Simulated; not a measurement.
# Co4Sc2Sn2, PBE: a self-consistent calculation at fixed positions

Program: an electronic-structure code (development build), plane waves with its own PAW datasets. The cell is strained, with displaced atoms. It was generated, and needn't be a real material.

## Input

Lengths are in Å, energies in eV and positions fractional. Keys for the starting density, mixing and convergence are left out.

```yaml
crystal:
  lattice:
    - [-3.162256, -0.065759, 3.150388]
    - [3.021652, -0.038695, 3.009784]
    - [0.027063, 6.31075, -0.104454]
  atoms:
    - { symbol: Co, position: [0.993011, 0.504216, 0.249302] }
    - { symbol: Co, position: [0.512536, 0.000106, 0.747125] }
    - { symbol: Co, position: [0.012966, 0.477163, 0.761347] }
    - { symbol: Co, position: [0.496474, 0.034934, 0.259701] }
    - { symbol: Sc, position: [0.991336, 0.984081, 0.485559] }
    - { symbol: Sc, position: [0.492895, 0.531361, 0.013392] }
    - { symbol: Sn, position: [0.004302, 0.005158, 0.001449] }
    - { symbol: Sn, position: [0.500225, 0.516357, 0.502318] }
kpoints:
  mp_grid: { grid: [4, 4, 3], shift: [0.5, 0.5, 0.5] }
magnetization:
  spin_polarized: false
scf:
  occupations: { method: fermi_dirac }
  lower_state_search: "off"
hamiltonian:
  pseudopotentials: { kind: paw }
  xc: pbe
basis:
  ecutwfc: 420
```

## Result

- Free energy: -36827.2030 eV per cell, -4603.4004 eV per atom (its zero depends on the PAW datasets)
- Energy extrapolated to zero smearing: -36827.0588 eV per cell
- Valence electrons: 118
- k-points at the start of the run: 24
- Spin: not polarised

Electrons near each atom are the smooth valence density's integral over a sphere (radii in Å: Co 1.39, Sc 1.40, Sn 1.40). The spheres may overlap, only waves up to 11 Å⁻¹ are summed, and the values aren't ionic charges.

| Atom | Electrons |
|---|---|
| Co 1 | 16.80 |
| Co 2 | 16.71 |
| Co 3 | 16.71 |
| Co 4 | 16.82 |
| Sc 5 | 9.85 |
| Sc 6 | 9.84 |
| Sn 7 | 12.52 |
| Sn 8 | 12.52 |

Long-wave Fourier components of the smooth valence density, as the integral over the cell of the density times exp(-iG·r), in electrons:

| h k l | d, Å | Re | Im |
|---|---|---|---|
| 0 0 1 | 6.308 | -0.05 | -1.61 |
| 1 0 0 | 4.462 | -0.02 | 0.09 |
| 0 1 0 | 4.264 | -0.03 | -1.75 |
| 1 0 -1 | 3.695 | 6.10 | -0.77 |
| 1 0 1 | 3.593 | 6.69 | -1.40 |
| 0 1 -1 | 3.562 | 2.68 | -0.77 |
| 0 1 1 | 3.504 | 1.68 | -0.27 |
| 0 0 2 | 3.154 | -21.5 | 2.54 |
| 1 -1 0 | 3.090 | -21.0 | 2.07 |
| 1 1 0 | 3.076 | -21.4 | 1.17 |
| 1 1 -1 | 2.802 | -1.94 | -0.55 |
| 1 -1 -1 | 2.783 | 7.29 | 2.31 |
| 1 -1 1 | 2.766 | -7.43 | 0.31 |
| 1 1 1 | 2.730 | 2.03 | -2.78 |

This state isn't known to be the ground state. Spin polarisation was switched off, and a magnetic state may lie much lower.
